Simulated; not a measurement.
# NbCrF6, LDA +U: a self-consistent calculation at fixed positions

Program: an electronic-structure code (development build), plane waves with its own PAW datasets. The cell is strained, with displaced atoms. It was generated, and needn't be a real material.

## Input

Lengths are in Å, energies in eV and positions fractional. Keys for the starting density, mixing and convergence are left out.

```yaml
crystal:
  lattice:
    - [-0.070026, 5.642344, -0.064713]
    - [5.617129, -0.070026, -0.039022]
    - [2.80332, 2.835527, -4.279251]
  atoms:
    - { symbol: Nb, position: [0.987464, 0.989694, 0.007095], spin: 1.0 }
    - { symbol: Cr, position: [0.513657, 0.496655, 0.995737], spin: -3.0 }
    - { symbol: F, position: [0.245215, 0.237993, 0.991599] }
    - { symbol: F, position: [0.238166, 0.747174, 0.02487] }
    - { symbol: F, position: [0.761897, 0.753817, 0.998547] }
    - { symbol: F, position: [0.756157, 0.225939, 0.018151] }
    - { symbol: F, position: [0.213729, 0.213696, 0.570492] }
    - { symbol: F, position: [0.782124, 0.774723, 0.444234] }
kpoints:
  mp_grid: { grid: [4, 4, 4], shift: [0.5, 0.5, 0.0] }
magnetization:
  spin_polarized: true
scf:
  occupations: { method: fermi_dirac, width: 0.0227 }
hamiltonian:
  pseudopotentials: { kind: paw }
  xc: lda
  hubbard:
    projectors: all-electron-ortho-atomic
    sites:
      - { species: Cr, l: d, u_eff: 2.79 }
      - { species: Nb, l: d, u_eff: 3.24 }
    double_counting: amf
total_charge: -1
basis:
  ecutwfc: 420
```

## Result

- Free energy: -12526.4595 eV per cell, -1565.8074 eV per atom (its zero depends on the PAW datasets)
- Energy extrapolated to zero smearing: -12526.4595 eV per cell
- Valence electrons: 70
- k-points at the start of the run: 32
- Spin: collinear
- Total spin moment of the cell: about 0.0 μB

Electrons near each atom are the smooth valence density's integral over a sphere (radii in Å: Nb 1.40, Cr 1.40, F 0.96). The spheres may overlap, only waves up to 11 Å⁻¹ are summed, and the values aren't ionic charges. The spin moments are the program's own, from other spheres that don't overlap.

| Atom | Electrons | Spin moment, μB |
|---|---|---|
| Nb 1 | 12.93 | 0.36 |
| Cr 2 | 13.37 | -0.71 |
| F 3 | 6.78 | 0.03 |
| F 4 | 6.75 | 0.03 |
| F 5 | 6.83 | 0.04 |
| F 6 | 6.80 | 0.04 |
| F 7 | 6.78 | 0.01 |
| F 8 | 6.78 | 0.00 |

Long-wave Fourier components of the smooth valence density, as its integral over the cell times exp(-iG·r), in electrons:

| h k l | d, Å | Re | Im |
|---|---|---|---|
| 1 0 1 | 4.743 | 1.56 | 0.82 |
| 0 1 1 | 4.709 | 2.49 | -0.40 |
| 0 1 0 | 4.646 | 1.70 | 0.54 |
| 1 0 0 | 4.641 | 1.92 | 1.70 |
| 0 0 1 | 4.226 | 33.5 | -0.86 |
| 1 -1 0 | 4.030 | 31.9 | -1.13 |
| 1 1 1 | 3.930 | 31.6 | -0.37 |
| 1 -1 1 | 2.926 | 6.09 | 1.74 |
| 1 1 2 | 2.917 | 5.86 | -1.81 |
| 1 -1 -1 | 2.907 | 5.98 | -2.67 |
| 1 1 0 | 2.841 | 5.65 | 0.88 |
| 2 0 1 | 2.820 | 4.86 | 0.36 |
| 0 2 1 | 2.808 | 4.94 | 0.22 |
| 1 0 2 | 2.544 | -7.00 | 0.65 |

This state isn't known to be the ground state.
